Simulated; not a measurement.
# PbGeS4Li2, r2SCAN: a self-consistent calculation at fixed positions

Program: an electronic-structure code (development build), plane waves with its own PAW datasets. The cell is strained, with displaced atoms. It was generated, and needn't be a real material.

## Input

Lengths are in Å, energies in eV and positions fractional. Keys for the starting density, mixing and convergence are left out.

```yaml
crystal:
  lattice:
    - [-3.250657, 3.273039, 3.85081]
    - [3.202768, -3.304587, 3.837075]
    - [3.254141, 3.308071, -3.877326]
  atoms:
    - { symbol: Pb, position: [0.988818, 0.054986, 0.018561] }
    - { symbol: Ge, position: [0.546586, 0.484255, 0.031349] }
    - { symbol: S, position: [0.539333, 0.500022, 0.630377] }
    - { symbol: S, position: [0.549382, 0.096894, 0.962046] }
    - { symbol: S, position: [0.907666, 0.939572, 0.456077] }
    - { symbol: S, position: [0.105528, 0.49318, 0.950934] }
    - { symbol: Li, position: [0.785844, 0.210973, 0.498246] }
    - { symbol: Li, position: [0.319706, 0.814157, 0.554712] }
kpoints:
  mp_grid: { grid: [4, 4, 4], shift: [0.0, 0.0, 0.0] }
magnetization:
  spin_polarized: false
scf:
  occupations: { method: gaussian, width: 0.2398 }
  lower_state_search: "off"
hamiltonian:
  pseudopotentials: { kind: paw }
  xc: r2scan
basis:
  ecutwfc: 500
```

## Result

- Free energy: -20261.7057 eV per cell, -2532.7132 eV per atom (its zero depends on the PAW datasets)
- Energy extrapolated to zero smearing: -20261.7057 eV per cell
- Valence electrons: 58
- k-points at the start of the run: 36
- Spin: not polarised

Electrons near each atom are the smooth valence density's integral over a sphere (radii in Å: Pb 1.40, Ge 1.40, S 1.32, Li 1.40). The spheres may overlap, only waves up to 11 Å⁻¹ are summed, and the values aren't ionic charges.

| Atom | Electrons |
|---|---|
| Pb 1 | 11.89 |
| Ge 2 | 12.89 |
| S 3 | 5.27 |
| S 4 | 5.54 |
| S 5 | 5.37 |
| S 6 | 5.28 |
| Li 7 | 3.72 |
| Li 8 | 3.19 |

Long-wave Fourier components of the smooth valence density, as its integral over the cell times exp(-iG·r), in electrons:

| h k l | d, Å | Re | Im |
|---|---|---|---|
| 0 1 -1 | 5.019 | -4.34 | -5.18 |
| 1 0 0 | 4.979 | -2.38 | 6.47 |
| 1 0 -1 | 4.975 | -3.33 | 2.82 |
| 0 1 0 | 4.914 | -1.29 | -5.95 |
| 0 0 1 | 4.611 | 18.3 | 1.64 |
| 1 -1 0 | 4.606 | 16.8 | 2.22 |
| 1 1 -1 | 3.844 | 6.17 | 1.51 |
| 1 -1 1 | 3.291 | 9.97 | -3.96 |
| 1 -1 -1 | 3.228 | 10.1 | 2.82 |
| 1 1 -2 | 2.974 | 22.1 | 9.99 |
| 2 0 -1 | 2.956 | 16.7 | -11.0 |
| 0 2 -1 | 2.947 | 16.9 | -6.55 |
| 1 1 0 | 2.932 | 19.7 | -0.05 |
| 0 1 -2 | 2.752 | 0.17 | -8.67 |

This state isn't known to be the ground state.
